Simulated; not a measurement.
# Ba2W2F6, PBE +U: a self-consistent calculation at fixed positions

Program: an electronic-structure code (development build), plane waves with its own PAW datasets. The cell is a known structure type with other elements put in, at an estimated volume. It was generated, and needn't be a real material.

## Input

Lengths are in Å, energies in eV and positions fractional. Keys for the starting density, mixing and convergence are left out.

```yaml
crystal:
  lattice:
    - [4.19082954, 4.19082954, 0.0]
    - [0.0, 4.19082954, 4.19082954]
    - [4.19082954, 0.0, 4.19082954]
  atoms:
    - { symbol: Ba, position: [0.25, 0.25, 0.25] }
    - { symbol: Ba, position: [0.75, 0.75, 0.75] }
    - { symbol: W, position: [0.0, 0.0, 0.0] }
    - { symbol: W, position: [0.5, 0.5, 0.5] }
    - { symbol: F, position: [0.25, 0.75, 0.25] }
    - { symbol: F, position: [0.75, 0.25, 0.75] }
    - { symbol: F, position: [0.25, 0.25, 0.75] }
    - { symbol: F, position: [0.75, 0.75, 0.25] }
    - { symbol: F, position: [0.25, 0.75, 0.75] }
    - { symbol: F, position: [0.75, 0.25, 0.25] }
kpoints:
  mp_grid: { grid: [4, 4, 4], shift: [0.0, 0.0, 0.0] }
magnetization:
  spin_polarized: true
scf:
  occupations: { method: fermi_dirac, width: 0.1304 }
hamiltonian:
  pseudopotentials: { kind: paw }
  xc: pbe
  hubbard:
    projectors: all-electron-ortho-atomic
    sites: [{ species: W, l: d, u_eff: 1.44 }, { species: F, l: p, u_eff: 0.0 }]
    v: [{ species: [W, F], l: [d, p], v: 0.89, r_cut: 2.514 }]
basis:
  ecutwfc: 420
```

## Result

- Free energy: -37513.8446 eV per cell, -3751.3845 eV per atom (its zero depends on the PAW datasets)
- Energy extrapolated to zero smearing: -37513.7187 eV per cell
- Valence electrons: 90
- k-points at the start of the run: 36 (the crystal's symmetry wasn't imposed)
- Spin: collinear
- Total spin moment of the cell: about 3.1 μB

Electrons near each atom are the smooth valence density's integral over a sphere (radii in Å: Ba 1.40, W 1.40, F 0.96). The spheres may overlap, only waves up to 11 Å⁻¹ are summed, and the values aren't ionic charges. The spin moments are the program's own, from other spheres that don't overlap.

| Atom | Electrons | Spin moment, μB |
|---|---|---|
| Ba 1 | 7.42 | 0.01 |
| Ba 2 | 7.42 | 0.01 |
| W 3 | 12.79 | 0.73 |
| W 4 | 12.83 | 0.61 |
| F 5 | 6.77 | 0.06 |
| F 6 | 6.77 | 0.06 |
| F 7 | 6.77 | 0.06 |
| F 8 | 6.77 | 0.06 |
| F 9 | 6.77 | 0.07 |
| F 10 | 6.77 | 0.07 |

Long-wave Fourier components of the smooth valence density, as its integral over the cell times exp(-iG·r), in electrons:

| h k l | d, Å | Re | Im |
|---|---|---|---|
| 0 0 1 | 4.839 | -0.04 | 0.00 |
| 0 1 0 | 4.839 | -0.04 | 0.00 |
| 1 0 0 | 4.839 | -0.04 | 0.00 |
| 1 1 1 | 4.839 | -0.04 | 0.00 |
| 0 1 1 | 4.191 | 21.1 | 0.00 |
| 1 0 1 | 4.191 | 21.1 | 0.00 |
| 1 1 0 | 4.191 | 21.1 | 0.00 |
| 0 1 -1 | 2.963 | 10.6 | 0.00 |
| 1 0 -1 | 2.963 | 10.6 | 0.00 |
| 1 1 2 | 2.963 | 10.6 | 0.00 |
| 1 2 1 | 2.963 | 10.6 | 0.00 |
| 1 -1 0 | 2.963 | 10.6 | 0.00 |
| 2 1 1 | 2.963 | 10.6 | 0.00 |
| 0 1 2 | 2.527 | 0.16 | 0.00 |

This state isn't known to be the ground state.
